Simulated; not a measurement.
# K4Ag2Bi2, r2SCAN: a self-consistent calculation at fixed positions

Program: an electronic-structure code (development build), plane waves with its own PAW datasets. The cell is a slab in vacuum. It was generated, and needn't be a real material.

## Input

Lengths are in Å, energies in eV and positions fractional. Keys for the starting density, mixing and convergence are left out.

```yaml
crystal:
  lattice:
    - [6.734861, 0.0, 0.0]
    - [1.467009, 8.966273, 0.0]
    - [0.0, 0.0, 20.66018379]
  atoms:
    - { symbol: K, position: [0.722828, 0.810899, 0.46454538] }
    - { symbol: K, position: [0.428798, 0.623613, 0.58858062] }
    - { symbol: K, position: [0.033514, 0.415532, 0.5062287] }
    - { symbol: K, position: [0.079212, 0.024856, 0.5457727] }
    - { symbol: Ag, position: [0.473646, 0.441171, 0.41188687] }
    - { symbol: Ag, position: [0.544265, 0.20219, 0.54033773] }
    - { symbol: Bi, position: [0.238661, 0.701655, 0.41141938] }
    - { symbol: Bi, position: [0.774445, 0.175643, 0.41281566] }
kpoints:
  mp_grid: { grid: [3, 2, 1], shift: [0.0, 0.5, 0.0] }
magnetization:
  spin_polarized: false
scf:
  occupations: { method: fermi_dirac }
  lower_state_search: "off"
hamiltonian:
  pseudopotentials: { kind: paw }
  xc: r2scan
efield:
  axis: 3
  dipole_correction: true
basis:
  ecutwfc: 500
```

## Result

- Free energy: -46197.6168 eV per cell, -5774.7021 eV per atom (its zero depends on the PAW datasets)
- Energy extrapolated to zero smearing: -46197.4679 eV per cell
- Valence electrons: 104
- k-points at the start of the run: 3
- Spin: not polarised

Electrons near each atom are the smooth valence density's integral over a sphere (radii in Å: K 1.40, Ag 1.40, Bi 1.40). The spheres may overlap, only waves up to 11 Å⁻¹ are summed, and the values aren't ionic charges.

| Atom | Electrons |
|---|---|
| K 1 | 7.82 |
| K 2 | 7.80 |
| K 3 | 7.82 |
| K 4 | 7.81 |
| Ag 5 | 18.02 |
| Ag 6 | 17.92 |
| Bi 7 | 12.85 |
| Bi 8 | 12.80 |

Long-wave Fourier components of the smooth valence density, as its integral over the cell times exp(-iG·r), in electrons:

| h k l | d, Å | Re | Im |
|---|---|---|---|
| 0 0 1 | 20.660 | -92.8 | -15.3 |
| 0 0 2 | 10.330 | 63.6 | 23.9 |
| 0 1 0 | 8.966 | -11.1 | -15.2 |
| 0 1 1 | 8.225 | 9.26 | 22.1 |
| 0 1 -1 | 8.225 | 7.74 | 7.27 |
| 0 0 3 | 6.887 | -27.1 | -22.0 |
| 0 1 2 | 6.771 | -4.51 | -26.0 |
| 0 1 -2 | 6.771 | 0.77 | -0.36 |
| 1 0 0 | 6.646 | -25.0 | 0.65 |
| 1 0 1 | 6.327 | 22.9 | 0.66 |
| 1 0 -1 | 6.327 | 19.9 | -3.58 |
| 1 1 0 | 5.807 | 36.2 | 26.6 |
| 1 1 1 | 5.590 | -21.8 | -37.0 |
| 1 1 -1 | 5.590 | -36.6 | -10.5 |

This state isn't known to be the ground state.
